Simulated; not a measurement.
# BPH4, r2SCAN: a self-consistent calculation at fixed positions

Program: an electronic-structure code (development build), plane waves with its own PAW datasets. The system is an isolated atom, molecule or cluster in a periodic box.

## Input

Lengths are in Å, energies in eV and positions fractional. Keys for the starting density, mixing and convergence are left out.

```yaml
crystal:
  lattice:
    - [11.596966, 0.0, 0.0]
    - [0.0, 11.269131, 0.0]
    - [0.0, 0.0, 11.599553]
  atoms:
    - { symbol: B, position: [0.542511889, 0.531453059, 0.430813407], spin: 0.5 }
    - { symbol: P, position: [0.408762399, 0.487030373, 0.510163995], spin: 0.5 }
    - { symbol: H, position: [0.614126443, 0.45661373, 0.417786973], spin: 0.0 }
    - { symbol: H, position: [0.558479881, 0.622654803, 0.387057419], spin: 0.0 }
    - { symbol: H, position: [0.453592854, 0.469559201, 0.612942581], spin: 0.0 }
    - { symbol: H, position: [0.385873557, 0.377345197, 0.467253728], spin: 0.0 }
kpoints:
  mp_grid: { grid: [1, 1, 1], shift: [0.0, 0.0, 0.0] }
magnetization:
  spin_polarized: true
scf:
  occupations: { method: fermi_dirac }
hamiltonian:
  pseudopotentials: { kind: paw }
  xc: r2scan
basis:
  ecutwfc: 500
total_charge: -1
```

## Result

- Free energy: -980.0794 eV per cell, -163.3466 eV per atom (its zero depends on the PAW datasets)
- Energy extrapolated to zero smearing: -980.0497 eV per cell
- Valence electrons: 13
- k-points at the start of the run: 1
- Spin: collinear
- Total spin moment of the cell: about 0.9 μB

Electrons near each atom are the smooth valence density's integral over a sphere (radii in Å: B 1.15, P 1.39, H 0.66). The spheres may overlap, only waves up to 11 Å⁻¹ are summed, and the values aren't ionic charges. The spin moments are the program's own, from other spheres that don't overlap.

| Atom | Electrons | Spin moment, μB |
|---|---|---|
| B 1 | 3.29 | 0.07 |
| P 2 | 5.29 | 0.00 |
| H 3 | 0.80 | -0.01 |
| H 4 | 0.82 | -0.01 |
| H 5 | 0.83 | 0.02 |
| H 6 | 0.80 | 0.01 |

Long-wave Fourier components of the smooth valence density, as its integral over the cell times exp(-iG·r), in electrons:

| h k l | d, Å | Re | Im |
|---|---|---|---|
| 0 0 1 | 11.600 | -11.2 | -1.77 |
| 1 0 0 | 11.597 | -10.5 | -1.72 |
| 0 1 0 | 11.269 | -11.4 | -0.13 |
| 1 0 1 | 8.201 | 10.2 | 3.28 |
| 1 0 -1 | 8.201 | 7.93 | 0.23 |
| 0 1 1 | 8.083 | 10.5 | 1.68 |
| 0 1 -1 | 8.083 | 9.32 | -1.15 |
| 1 1 0 | 8.082 | 8.44 | 1.49 |
| 1 -1 0 | 8.082 | 10.2 | 1.59 |
| 1 1 1 | 6.631 | -8.90 | -2.69 |
| 1 1 -1 | 6.631 | -5.67 | -0.59 |
| 1 -1 1 | 6.631 | -9.27 | -2.85 |
| 1 -1 -1 | 6.631 | -8.35 | -0.09 |
| 0 0 2 | 5.800 | 7.18 | 2.65 |

This state isn't known to be the ground state.
